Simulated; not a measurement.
# La3Os2O10, r2SCAN: a self-consistent calculation at fixed positions

Program: an electronic-structure code (development build), plane waves with its own PAW datasets. The cell matches entry 1004047 of the Crystallography Open Database, at 1.013 times its volume per atom.

## Input

Lengths are in Å, energies in eV and positions fractional. Keys for the starting density, mixing and convergence are left out.

```yaml
crystal:
  lattice:
    - [3.972167, 3.998276, 0.0]
    - [3.972167, -3.998276, 0.0]
    - [3.040196, 0.0, -6.300175]
  atoms:
    - { symbol: La, position: [0.5, 0.5, 0.0] }
    - { symbol: La, position: [0.24319, 0.75681, 0.5] }
    - { symbol: La, position: [0.75681, 0.24319, 0.5] }
    - { symbol: Os, position: [0.13397, 0.13397, 0.82162] }
    - { symbol: Os, position: [0.86603, 0.86603, 0.17838] }
    - { symbol: O, position: [0.86059, 0.86059, 0.8941] }
    - { symbol: O, position: [0.13941, 0.13941, 0.1059] }
    - { symbol: O, position: [0.37728, 0.90258, 0.78779] }
    - { symbol: O, position: [0.09742, 0.62272, 0.21221] }
    - { symbol: O, position: [0.62272, 0.09742, 0.21221] }
    - { symbol: O, position: [0.90258, 0.37728, 0.78779] }
    - { symbol: O, position: [0.40242, 0.40242, 0.71862] }
    - { symbol: O, position: [0.59758, 0.59758, 0.28138] }
    - { symbol: O, position: [0.17857, 0.17857, 0.52311] }
    - { symbol: O, position: [0.82143, 0.82143, 0.47689] }
kpoints:
  mp_grid: { grid: [4, 4, 3], shift: [0.5, 0.5, 0.5] }
magnetization:
  spin_polarized: false
scf:
  occupations: { method: fermi_dirac, width: 0.0136 }
  lower_state_search: "off"
hamiltonian:
  pseudopotentials: { kind: paw }
  xc: r2scan
basis:
  ecutwfc: 500
```

## Result

- Free energy: -47287.0098 eV per cell, -3152.4673 eV per atom (its zero depends on the PAW datasets)
- Energy extrapolated to zero smearing: -47287.0046 eV per cell
- Valence electrons: 125
- k-points at the start of the run: 16
- Spin: not polarised

Electrons near each atom are the smooth valence density's integral over a sphere (radii in Å: La 1.40, Os 1.40, O 0.95). The spheres may overlap, only waves up to 11 Å⁻¹ are summed, and the values aren't ionic charges.

| Atom | Electrons |
|---|---|
| La 1 | 8.12 |
| La 2 | 8.13 |
| La 3 | 8.13 |
| Os 4 | 15.76 |
| Os 5 | 15.76 |
| O 6 | 5.72 |
| O 7 | 5.72 |
| O 8 | 5.72 |
| O 9 | 5.72 |
| O 10 | 5.72 |
| O 11 | 5.72 |
| O 12 | 5.80 |
| O 13 | 5.80 |
| O 14 | 5.74 |
| O 15 | 5.74 |

Long-wave Fourier components of the smooth valence density, as its integral over the cell times exp(-iG·r), in electrons:

| h k l | d, Å | Re | Im |
|---|---|---|---|
| 0 0 1 | 6.300 | 4.28 | 0.00 |
| 0 1 0 | 5.332 | 14.2 | 0.00 |
| 1 0 0 | 5.332 | 14.2 | 0.00 |
| 0 1 1 | 4.934 | 22.7 | 0.00 |
| 1 0 1 | 4.934 | 22.7 | 0.00 |
| 1 -1 0 | 3.998 | 26.9 | 0.00 |
| 1 1 1 | 3.929 | 21.3 | 0.00 |
| 1 1 0 | 3.577 | 5.05 | 0.00 |
| 0 1 -1 | 3.543 | -14.1 | 0.00 |
| 1 0 -1 | 3.543 | -14.1 | 0.00 |
| 1 -1 1 | 3.376 | 14.4 | 0.00 |
| 1 -1 -1 | 3.376 | 14.4 | 0.00 |
| 0 1 2 | 3.204 | -0.07 | 0.00 |
| 1 0 2 | 3.204 | -0.07 | 0.00 |

This state isn't known to be the ground state.
